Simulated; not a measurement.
# Pd2InDy, a composed functional +U: a self-consistent calculation at fixed positions

Program: an electronic-structure code (development build), plane waves with its own PAW datasets. The cell is strained, with displaced atoms. It was generated, and needn't be a real material.

## Input

Lengths are in Å, energies in eV and positions fractional. Keys for the starting density, mixing and convergence are left out.

```yaml
crystal:
  lattice:
    - [0.076619, 3.289061, 3.210776]
    - [3.381082, 0.010807, 3.276588]
    - [3.416592, 3.390383, -0.024703]
  atoms:
    - { symbol: Pd, position: [0.253883, 0.289363, 0.207317] }
    - { symbol: Pd, position: [0.797631, 0.730577, 0.72858] }
    - { symbol: In, position: [0.974177, 0.052002, 0.958647] }
    - { symbol: Dy, position: [0.5175, 0.557088, 0.428501] }
kpoints:
  mp_grid: { grid: [5, 5, 5], shift: [0.0, 0.0, 0.0] }
magnetization:
  spin_polarized: false
scf:
  occupations: { method: fermi_dirac }
hamiltonian:
  pseudopotentials: { kind: paw }
  xc: { exchange: { b88: 0.61, slater: 0.39 }, correlation: lda }
  hubbard:
    projectors: atomic
    sites: [{ species: Dy, l: f, u: 4.55, j: 0.43 }]
basis:
  ecutwfc: 420
```

## Result

- Free energy: -30103.1613 eV per cell, -7525.7903 eV per atom (its zero depends on the PAW datasets)
- Energy extrapolated to zero smearing: -30103.0951 eV per cell
- Valence electrons: 69
- k-points at the start of the run: 63
- Spin: not polarised

Electrons near each atom are the smooth valence density's integral over a sphere (radii in Å: Pd 1.40, In 1.40, Dy 1.40). The spheres may overlap, only waves up to 11 Å⁻¹ are summed, and the values aren't ionic charges.

| Atom | Electrons |
|---|---|
| Pd 1 | 17.43 |
| Pd 2 | 17.46 |
| In 3 | 11.67 |
| Dy 4 | 18.15 |

Eigenvalues of the Hubbard occupation matrices (for one spin):

- Dy 4 4f: 0.01 0.01 0.85 0.99 0.99 1.00 1.00

Long-wave Fourier components of the smooth valence density, as its integral over the cell times exp(-iG·r), in electrons:

| h k l | d, Å | Re | Im |
|---|---|---|---|
| 0 0 1 | 3.890 | -2.70 | -3.73 |
| 1 1 1 | 3.850 | -6.24 | 1.17 |
| 0 1 0 | 3.838 | -10.3 | 2.59 |
| 1 0 0 | 3.736 | -1.97 | 2.44 |
| 0 1 1 | 3.359 | -3.04 | -2.82 |
| 1 0 1 | 3.332 | -4.33 | 6.97 |
| 1 1 0 | 3.255 | -4.24 | -1.87 |
| 1 1 2 | 2.406 | 33.9 | 9.86 |
| 0 1 -1 | 2.361 | 29.4 | -15.4 |
| 1 2 1 | 2.353 | 33.5 | -6.73 |
| 1 -1 0 | 2.327 | 32.2 | 3.52 |
| 1 0 -1 | 2.322 | 31.3 | -12.4 |
| 2 1 1 | 2.297 | 32.9 | -3.11 |
| 1 2 2 | 2.039 | -5.55 | -0.66 |

This state isn't known to be the ground state.
